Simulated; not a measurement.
# DyBr6LiRb2, PBE: a self-consistent calculation at fixed positions

Program: an electronic-structure code (development build), plane waves with its own PAW datasets. The cell is disordered. It was generated, and needn't be a real material.

## Input

Lengths are in Å, energies in eV and positions fractional. Keys for the starting density, mixing and convergence are left out.

```yaml
crystal:
  lattice:
    - [9.112049, -0.029972, 0.072778]
    - [-0.212167, 5.026307, -0.588859]
    - [-0.920303, 0.488739, 7.237606]
  atoms:
    - { symbol: Dy, position: [0.195307, 0.591967, 0.544814] }
    - { symbol: Br, position: [0.594765, 0.550141, 0.644266] }
    - { symbol: Br, position: [0.105006, 0.079146, 0.29137] }
    - { symbol: Li, position: [0.420514, 0.097892, 0.51971] }
    - { symbol: Br, position: [0.440588, 0.52336, 0.255354] }
    - { symbol: Br, position: [0.576653, 0.025781, 0.207865] }
    - { symbol: Br, position: [0.748615, 0.524477, 0.276649] }
    - { symbol: Br, position: [0.26283, 0.077111, 0.85824] }
    - { symbol: Rb, position: [0.841686, 0.051638, 0.588319] }
    - { symbol: Rb, position: [0.023004, 0.564755, 0.995769] }
kpoints:
  mp_grid: { grid: [2, 4, 3], shift: [0.0, 0.0, 0.0] }
magnetization:
  spin_polarized: false
scf:
  occupations: { method: fermi_dirac }
  lower_state_search: "off"
hamiltonian:
  pseudopotentials: { kind: paw }
  xc: pbe
basis:
  ecutwfc: 420
```

## Result

- Free energy: -34049.4882 eV per cell, -3404.9488 eV per atom (its zero depends on the PAW datasets)
- Energy extrapolated to zero smearing: -34049.0284 eV per cell
- Valence electrons: 83
- k-points at the start of the run: 14
- Spin: not polarised

Electrons near each atom are the smooth valence density's integral over a sphere (radii in Å: Dy 1.40, Br 1.40, Li 1.40, Rb 1.40). The spheres may overlap, only waves up to 11 Å⁻¹ are summed, and the values aren't ionic charges.

| Atom | Electrons |
|---|---|
| Dy 1 | 17.80 |
| Br 2 | 6.08 |
| Br 3 | 6.09 |
| Li 4 | 2.37 |
| Br 5 | 6.04 |
| Br 6 | 6.00 |
| Br 7 | 6.06 |
| Br 8 | 6.01 |
| Rb 9 | 7.46 |
| Rb 10 | 7.46 |

Long-wave Fourier components of the smooth valence density, as its integral over the cell times exp(-iG·r), in electrons:

| h k l | d, Å | Re | Im |
|---|---|---|---|
| 1 0 0 | 9.037 | 3.50 | -12.8 |
| 0 0 1 | 7.252 | -19.7 | -4.97 |
| 1 0 -1 | 6.021 | -5.67 | 0.64 |
| 1 0 1 | 5.350 | 6.28 | 10.6 |
| 0 1 0 | 5.054 | -12.7 | 5.58 |
| 2 0 0 | 4.518 | -8.17 | -13.5 |
| 1 -1 0 | 4.511 | -6.06 | 4.43 |
| 1 1 0 | 4.317 | 3.49 | 9.29 |
| 0 1 -1 | 4.246 | 9.02 | -4.74 |
| 2 0 -1 | 4.061 | 16.5 | 12.9 |
| 0 1 1 | 4.053 | 4.56 | -5.00 |
| 1 1 -1 | 3.883 | -9.10 | -13.3 |
| 1 -1 -1 | 3.858 | 4.34 | -10.5 |
| 1 -1 1 | 3.803 | -0.36 | -15.6 |

This state isn't known to be the ground state.
